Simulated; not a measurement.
# ReO5FYSr2, r2SCAN: a self-consistent calculation at fixed positions

Program: an electronic-structure code (development build), plane waves with its own PAW datasets. The cell is a crystal's, with a point defect. It was generated, and needn't be a real material.

## Input

Lengths are in Å, energies in eV and positions fractional. Keys for the starting density, mixing and convergence are left out.

```yaml
crystal:
  lattice:
    - [0.00205, 4.109238, 4.116302]
    - [4.127601, 0.011847, 4.106504]
    - [4.138481, 4.110321, 0.000967]
  atoms:
    - { symbol: Re, position: [0.007441, 0.994587, 0.994852] }
    - { symbol: O, position: [0.753231, 0.244201, 0.247623] }
    - { symbol: O, position: [0.247467, 0.740251, 0.253594] }
    - { symbol: O, position: [0.249977, 0.753532, 0.746614] }
    - { symbol: F, position: [0.747879, 0.253989, 0.748761] }
    - { symbol: O, position: [0.239447, 0.25167, 0.757512] }
    - { symbol: O, position: [0.750243, 0.75005, 0.248735] }
    - { symbol: "Y", position: [0.490239, 0.499355, 0.506708] }
    - { symbol: Sr, position: [0.253242, 0.251294, 0.248194] }
    - { symbol: Sr, position: [0.743218, 0.752934, 0.75878] }
kpoints:
  mp_grid: { grid: [4, 4, 4], shift: [0.0, 0.5, 0.5] }
magnetization:
  spin_polarized: false
scf:
  occupations: { method: fermi_dirac, width: 0.0589 }
  lower_state_search: "off"
hamiltonian:
  pseudopotentials: { kind: paw }
  xc: r2scan
basis:
  ecutwfc: 500
```

## Result

- Free energy: -25514.2925 eV per cell, -2551.4293 eV per atom (its zero depends on the PAW datasets)
- Energy extrapolated to zero smearing: -25514.2541 eV per cell
- Valence electrons: 83
- k-points at the start of the run: 32
- Spin: not polarised

Electrons near each atom are the smooth valence density's integral over a sphere (radii in Å: Re 1.40, O 0.95, F 0.96, Y 1.40, Sr 1.40). The spheres may overlap, only waves up to 11 Å⁻¹ are summed, and the values aren't ionic charges.

| Atom | Electrons |
|---|---|
| Re 1 | 13.92 |
| O 2 | 5.72 |
| O 3 | 5.75 |
| O 4 | 5.77 |
| F 5 | 6.83 |
| O 6 | 5.77 |
| O 7 | 5.73 |
| Y 8 | 9.82 |
| Sr 9 | 7.95 |
| Sr 10 | 7.95 |

Long-wave Fourier components of the smooth valence density, as its integral over the cell times exp(-iG·r), in electrons:

| h k l | d, Å | Re | Im |
|---|---|---|---|
| 1 1 1 | 4.758 | 3.93 | 0.84 |
| 0 0 1 | 4.756 | 4.07 | 1.43 |
| 1 0 0 | 4.755 | 3.57 | -0.16 |
| 0 1 0 | 4.740 | 3.34 | -0.45 |
| 0 1 1 | 4.132 | 16.6 | 0.44 |
| 1 1 0 | 4.111 | 16.6 | 0.38 |
| 1 0 1 | 4.104 | 14.9 | 0.26 |
| 1 0 -1 | 2.917 | 13.9 | 0.19 |
| 1 1 2 | 2.916 | 12.1 | -0.68 |
| 1 2 1 | 2.911 | 13.9 | 0.38 |
| 2 1 1 | 2.908 | 12.0 | -0.58 |
| 1 -1 0 | 2.907 | 12.0 | 0.36 |
| 0 1 -1 | 2.901 | 12.0 | -0.09 |
| 0 1 2 | 2.492 | 2.20 | 2.01 |

This state isn't known to be the ground state.
